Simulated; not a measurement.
# YbSe2Na, a composed functional: a self-consistent calculation at fixed positions

Program: an electronic-structure code (development build), plane waves with its own PAW datasets. The cell is a known structure type with other elements put in, at an estimated volume. It was generated, and needn't be a real material.

## Input

Lengths are in Å, energies in eV and positions fractional. Keys for the starting density, mixing and convergence are left out.

```yaml
crystal:
  lattice:
    - [4.09365, 0.0, 0.0]
    - [-2.046825, 3.545207, 0.0]
    - [-2.046825, 1.181736, 6.903202]
  atoms:
    - { symbol: Yb, position: [0.0, 0.0, 0.0] }
    - { symbol: Se, position: [0.25723, 0.74277, 0.77169] }
    - { symbol: Se, position: [0.74277, 0.25723, 0.22831] }
    - { symbol: Na, position: [0.5, 0.5, 0.5] }
kpoints:
  mp_grid: { grid: [5, 5, 3], shift: [0.5, 0.5, 0.5] }
magnetization:
  spin_polarized: false
scf:
  occupations: { method: gaussian, width: 0.0769 }
  lower_state_search: "off"
hamiltonian:
  pseudopotentials: { kind: paw }
  xc: { exchange: { rpbe: 0.34, slater: 0.66 }, correlation: lda }
basis:
  ecutwfc: 420
```

## Result

- Free energy: -26011.3639 eV per cell, -6502.8410 eV per atom (its zero depends on the PAW datasets)
- Energy extrapolated to zero smearing: -26011.3549 eV per cell
- Valence electrons: 65
- k-points at the start of the run: 24
- Spin: not polarised

Electrons near each atom are the smooth valence density's integral over a sphere (radii in Å: Yb 1.40, Se 1.40, Na 1.40). The spheres may overlap, only waves up to 11 Å⁻¹ are summed, and the values aren't ionic charges.

| Atom | Electrons |
|---|---|
| Yb 1 | 22.00 |
| Se 2 | 15.08 |
| Se 3 | 15.08 |
| Na 4 | 8.26 |

Long-wave Fourier components of the smooth valence density, as its integral over the cell times exp(-iG·r), in electrons:

| h k l | d, Å | Re | Im |
|---|---|---|---|
| 0 0 1 | 6.903 | 17.6 | 0.00 |
| 0 1 0 | 3.494 | 9.63 | 0.00 |
| 1 -1 -1 | 3.494 | 9.64 | 0.00 |
| 1 0 0 | 3.494 | 9.63 | 0.00 |
| 0 0 2 | 3.452 | 1.75 | 0.00 |
| 0 1 1 | 3.354 | 1.01 | 0.00 |
| 1 0 -1 | 3.354 | 1.01 | 0.00 |
| 1 -1 0 | 3.354 | 1.00 | 0.00 |
| 0 1 -1 | 2.925 | 43.9 | 0.00 |
| 1 0 1 | 2.925 | 43.9 | 0.00 |
| 1 -1 -2 | 2.925 | 43.9 | 0.00 |
| 0 1 2 | 2.693 | 4.38 | 0.00 |
| 1 0 -2 | 2.693 | 4.38 | 0.00 |
| 1 -1 1 | 2.693 | 4.38 | 0.00 |

This state isn't known to be the ground state.
